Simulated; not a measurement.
# Se4Nb2Na2, PBE +U: a self-consistent calculation at fixed positions

Program: an electronic-structure code (development build), plane waves with its own PAW datasets. The cell is strained, with displaced atoms. It was generated, and needn't be a real material.

## Input

Lengths are in Å, energies in eV and positions fractional. Keys for the starting density, mixing and convergence are left out.

```yaml
crystal:
  lattice:
    - [1.746868, 3.048172, 0.00118]
    - [-1.752646, 3.051508, -0.00076]
    - [0.008578, 0.001071, 15.442753]
  atoms:
    - { symbol: Se, position: [0.370774, 0.330123, 0.141301] }
    - { symbol: Se, position: [0.692366, 0.710284, 0.643199] }
    - { symbol: Se, position: [0.359798, 0.31609, 0.353044] }
    - { symbol: Se, position: [0.671872, 0.653569, 0.848867] }
    - { symbol: Nb, position: [0.985491, 0.006617, 0.248067], spin: 3.96 }
    - { symbol: Nb, position: [0.994122, 0.997987, 0.754428], spin: -4.98 }
    - { symbol: Na, position: [0.073091, 0.910281, 0.989897] }
    - { symbol: Na, position: [0.960848, 0.015769, 0.512619] }
kpoints:
  mp_grid: { grid: [6, 6, 2], shift: [0.5, 0.0, 0.0] }
magnetization:
  spin_polarized: true
scf:
  occupations: { method: fermi_dirac }
  lower_state_search: "off"
hamiltonian:
  pseudopotentials: { kind: paw }
  xc: pbe
  hubbard:
    projectors: all-electron-ortho-atomic
    sites: [{ species: Nb, l: d, u_eff: 3.1 }]
total_charge: -2
basis:
  ecutwfc: 420
```

## Result

- Free energy: -33930.0514 eV per cell, -4241.2564 eV per atom (its zero depends on the PAW datasets)
- Valence electrons: 110
- Spin: collinear
- Total spin moment of the cell: about 0.1 μB

Electrons near each atom are the smooth valence density's integral over a sphere (radii in Å: Se 1.40, Nb 1.40, Na 1.40). The spheres may overlap, only waves up to 11 Å⁻¹ are summed, and the values aren't ionic charges. The spin moments are the program's own, from other spheres that don't overlap.

| Atom | Electrons | Spin moment, μB |
|---|---|---|
| Se 1 | 15.37 | 0.00 |
| Se 2 | 15.38 | 0.00 |
| Se 3 | 15.37 | 0.01 |
| Se 4 | 15.53 | 0.00 |
| Nb 5 | 11.63 | -0.18 |
| Nb 6 | 11.74 | 0.24 |
| Na 7 | 8.41 | 0.00 |
| Na 8 | 8.44 | 0.00 |

Long-wave Fourier components of the smooth valence density, as its integral over the cell times exp(-iG·r), in electrons:

| h k l | d, Å | Re | Im |
|---|---|---|---|
| 0 0 1 | 15.443 | 0.33 | 1.62 |
| 0 0 2 | 7.721 | -22.0 | -0.58 |
| 0 0 3 | 5.148 | -1.27 | 1.89 |
| 0 0 4 | 3.861 | -12.4 | -4.72 |
| 0 0 5 | 3.088 | 2.45 | 4.44 |
| 1 1 0 | 3.050 | 4.72 | 6.58 |
| 0 1 0 | 3.038 | 7.36 | 2.72 |
| 1 0 0 | 3.033 | 2.54 | 3.10 |
| 1 1 1 | 2.992 | 32.3 | -4.99 |
| 1 1 -1 | 2.992 | -24.6 | 2.27 |
| 0 1 -1 | 2.981 | 28.1 | 1.50 |
| 0 1 1 | 2.980 | -34.7 | 4.18 |
| 1 0 1 | 2.977 | -29.4 | -0.08 |
| 1 0 -1 | 2.975 | 26.8 | -10.3 |

This state isn't known to be the ground state.
